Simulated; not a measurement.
# Sb3Rh3Se3, r2SCAN: a self-consistent calculation at fixed positions

Program: an electronic-structure code (development build), plane waves with its own PAW datasets. The cell is a known structure type with other elements put in, then strained and with its atoms displaced. It was generated, and needn't be a real material.

## Input

Lengths are in Å, energies in eV and positions fractional. Keys for the starting density, mixing and convergence are left out.

```yaml
crystal:
  lattice:
    - [3.893946, 6.615921, -0.057553]
    - [-3.741556, 6.527939, -0.013057]
    - [-0.022239, -0.020375, 3.801019]
  atoms:
    - { symbol: Sb, position: [0.699854, 0.265768, 0.50877] }
    - { symbol: Sb, position: [0.254957, 0.97625, 0.434045] }
    - { symbol: Sb, position: [0.969653, 0.758118, 0.573888] }
    - { symbol: Rh, position: [0.057727, 0.922301, 0.043739] }
    - { symbol: Se, position: [0.444813, 0.603778, 0.089497] }
    - { symbol: Se, position: [0.586961, 0.016426, 0.088116] }
    - { symbol: Se, position: [0.020944, 0.395592, 0.999124] }
    - { symbol: Rh, position: [0.396414, 0.285135, 0.539444] }
    - { symbol: Rh, position: [0.739918, 0.627149, 0.51466] }
kpoints:
  mp_grid: { grid: [3, 3, 5], shift: [0.5, 0.0, 0.5] }
magnetization:
  spin_polarized: false
scf:
  occupations: { method: fermi_dirac }
  lower_state_search: "off"
hamiltonian:
  pseudopotentials: { kind: paw }
  xc: r2scan
basis:
  ecutwfc: 500
```

## Result

- Free energy: -55174.8648 eV per cell, -6130.5405 eV per atom (its zero depends on the PAW datasets)
- Energy extrapolated to zero smearing: -55174.7676 eV per cell
- Valence electrons: 144
- k-points at the start of the run: 23
- Spin: not polarised

Electrons near each atom are the smooth valence density's integral over a sphere (radii in Å: Sb 1.40, Rh 1.40, Se 1.40). The spheres may overlap, only waves up to 11 Å⁻¹ are summed, and the values aren't ionic charges.

| Atom | Electrons |
|---|---|
| Sb 1 | 13.23 |
| Sb 2 | 13.20 |
| Sb 3 | 13.29 |
| Rh 4 | 16.61 |
| Se 5 | 14.94 |
| Se 6 | 14.96 |
| Se 7 | 14.84 |
| Rh 8 | 16.34 |
| Rh 9 | 16.15 |

Long-wave Fourier components of the smooth valence density, as its integral over the cell times exp(-iG·r), in electrons:

| h k l | d, Å | Re | Im |
|---|---|---|---|
| 1 0 0 | 6.668 | -2.10 | 3.13 |
| 1 1 0 | 6.570 | 0.71 | 4.39 |
| 0 1 0 | 6.536 | 3.15 | 3.67 |
| 2 1 0 | 3.837 | -5.00 | -15.7 |
| 1 -1 0 | 3.817 | 5.45 | -26.2 |
| 0 0 1 | 3.801 | -8.59 | -11.1 |
| 1 2 0 | 3.762 | 17.3 | 18.9 |
| 2 0 0 | 3.334 | 17.4 | -5.26 |
| 1 0 -1 | 3.324 | 13.5 | -20.3 |
| 1 1 -1 | 3.305 | 13.5 | 1.78 |
| 0 1 1 | 3.292 | 8.51 | -3.40 |
| 2 2 0 | 3.285 | 11.0 | -2.87 |
| 1 0 1 | 3.280 | 4.29 | -0.63 |
| 0 1 -1 | 3.279 | 1.56 | 14.4 |

This state isn't known to be the ground state.
